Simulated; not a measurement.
# ScOs, r2SCAN with spin-orbit coupling: a self-consistent calculation at fixed positions

Program: an electronic-structure code (development build), plane waves with its own PAW datasets. The cell is a known structure type with other elements put in, then strained and with its atoms displaced. It was generated, and needn't be a real material.

## Input

Lengths are in Å, energies in eV and positions fractional. Keys for the starting density, mixing and convergence are left out.

```yaml
crystal:
  lattice:
    - [3.248566, 0.034108, 0.010454]
    - [0.034108, 3.273841, -0.03563]
    - [0.010454, -0.03563, 3.242925]
  atoms:
    - { symbol: Sc, position: [0.468528, 0.47429, 0.519428] }
    - { symbol: Os, position: [0.047635, 0.993926, 0.975088] }
kpoints:
  mp_grid: { grid: [6, 6, 6], shift: [0.0, 0.0, 0.5] }
magnetization:
  noncollinear: true
  spin_orbit: true
scf:
  occupations: { method: fermi_dirac }
hamiltonian:
  pseudopotentials: { kind: paw_fr }
  xc: r2scan
basis:
  ecutwfc: 500
```

## Result

- Free energy: -13513.3093 eV per cell, -6756.6547 eV per atom (its zero depends on the PAW datasets)
- Energy extrapolated to zero smearing: -13513.2785 eV per cell
- Valence electrons: 27
- k-points at the start of the run: 108
- Spin: spinor wavefunctions, with every site's spin moment under 0.01 μB

Electrons near each atom are the smooth valence density's integral over a sphere (radii in Å: Sc 1.40, Os 1.40). The spheres may overlap, only waves up to 11 Å⁻¹ are summed, and the values aren't ionic charges.

| Atom | Electrons |
|---|---|
| Sc 1 | 9.91 |
| Os 2 | 14.85 |

Long-wave Fourier components of the smooth valence density, as its integral over the cell times exp(-iG·r), in electrons:

| h k l | d, Å | Re | Im |
|---|---|---|---|
| 0 1 0 | 3.273 | 3.21 | -0.73 |
| 1 0 0 | 3.248 | 2.77 | -4.29 |
| 0 0 1 | 3.242 | 3.00 | 2.39 |
| 1 1 0 | 2.330 | 11.0 | 0.01 |
| 0 1 -1 | 2.329 | 11.3 | 0.59 |
| 1 0 1 | 2.303 | 11.3 | -0.56 |
| 1 0 -1 | 2.287 | 10.3 | -1.32 |
| 1 -1 0 | 2.281 | 10.8 | -1.94 |
| 0 1 1 | 2.278 | 11.0 | 1.43 |
| 1 1 -1 | 1.902 | 0.84 | -3.60 |
| 1 -1 1 | 1.884 | 0.72 | -0.49 |
| 1 1 1 | 1.883 | 0.86 | -1.33 |
| 1 -1 -1 | 1.849 | 0.24 | -2.60 |
| 0 2 0 | 1.636 | 5.91 | 1.15 |

This state isn't known to be the ground state.
